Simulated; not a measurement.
# Nb2Pd6, a composed functional: a self-consistent calculation at fixed positions

Program: an electronic-structure code (development build), plane waves with its own PAW datasets. The cell is a slab in vacuum. It was generated, and needn't be a real material.

## Input

Lengths are in Å, energies in eV and positions fractional. Keys for the starting density, mixing and convergence are left out.

```yaml
crystal:
  lattice:
    - [4.818297, 0.0, 0.0]
    - [-1.510213, -3.524545, 0.0]
    - [0.0, 0.0, 23.04706867]
  atoms:
    - { symbol: Nb, position: [0.136682, 0.062184, 0.40856147] }
    - { symbol: Nb, position: [0.505349, 0.261356, 0.55643898] }
    - { symbol: Pd, position: [0.536392, 0.757719, 0.36881046] }
    - { symbol: Pd, position: [0.952091, 0.971189, 0.52506347] }
    - { symbol: Pd, position: [0.745343, 0.37724, 0.44200341] }
    - { symbol: Pd, position: [0.131254, 0.575453, 0.59083699] }
    - { symbol: Pd, position: [0.317074, 0.653162, 0.47917101] }
    - { symbol: Pd, position: [0.711517, 0.856156, 0.63118954] }
kpoints:
  mp_grid: { grid: [4, 5, 1], shift: [0.5, 0.0, 0.0] }
magnetization:
  spin_polarized: false
scf:
  occupations: { method: fermi_dirac }
  lower_state_search: "off"
hamiltonian:
  pseudopotentials: { kind: paw }
  xc:
    exchange: { pbe: { weight: 1.0, kappa: 1.14, mu: 0.1955 } }
    correlation: lda
efield:
  axis: 3
  dipole_correction: true
  amplitude: 0.077
basis:
  ecutwfc: 420
```

## Result

- Free energy: -51230.4267 eV per cell, -6403.8033 eV per atom (its zero depends on the PAW datasets)
- Energy extrapolated to zero smearing: -51230.3066 eV per cell
- Valence electrons: 134
- k-points at the start of the run: 10
- Spin: not polarised

Electrons near each atom are the smooth valence density's integral over a sphere (radii in Å: Nb 1.40, Pd 1.40). The spheres may overlap, only waves up to 11 Å⁻¹ are summed, and the values aren't ionic charges.

| Atom | Electrons |
|---|---|
| Nb 1 | 11.26 |
| Nb 2 | 11.36 |
| Pd 3 | 17.27 |
| Pd 4 | 17.66 |
| Pd 5 | 17.52 |
| Pd 6 | 17.52 |
| Pd 7 | 17.64 |
| Pd 8 | 17.25 |

Long-wave Fourier components of the smooth valence density, as its integral over the cell times exp(-iG·r), in electrons:

| h k l | d, Å | Re | Im |
|---|---|---|---|
| 0 0 1 | 23.047 | -114 | 1.23 |
| 0 0 2 | 11.524 | 65.3 | -1.92 |
| 0 0 3 | 7.682 | -13.3 | 1.63 |
| 0 0 4 | 5.762 | -18.8 | -0.21 |
| 0 0 5 | 4.609 | 23.4 | -1.91 |
| 1 0 0 | 4.429 | -3.51 | 5.60 |
| 1 0 1 | 4.349 | -3.30 | 7.84 |
| 1 0 -1 | 4.349 | 3.05 | -11.7 |
| 1 0 2 | 4.134 | 10.4 | -20.1 |
| 1 0 -2 | 4.134 | 5.41 | 7.92 |
| 0 0 6 | 3.841 | -9.82 | 3.90 |
| 1 0 3 | 3.837 | -10.5 | 23.0 |
| 1 0 -3 | 3.837 | -15.6 | 0.93 |
| 0 1 0 | 3.525 | -0.23 | 22.3 |

This state isn't known to be the ground state.
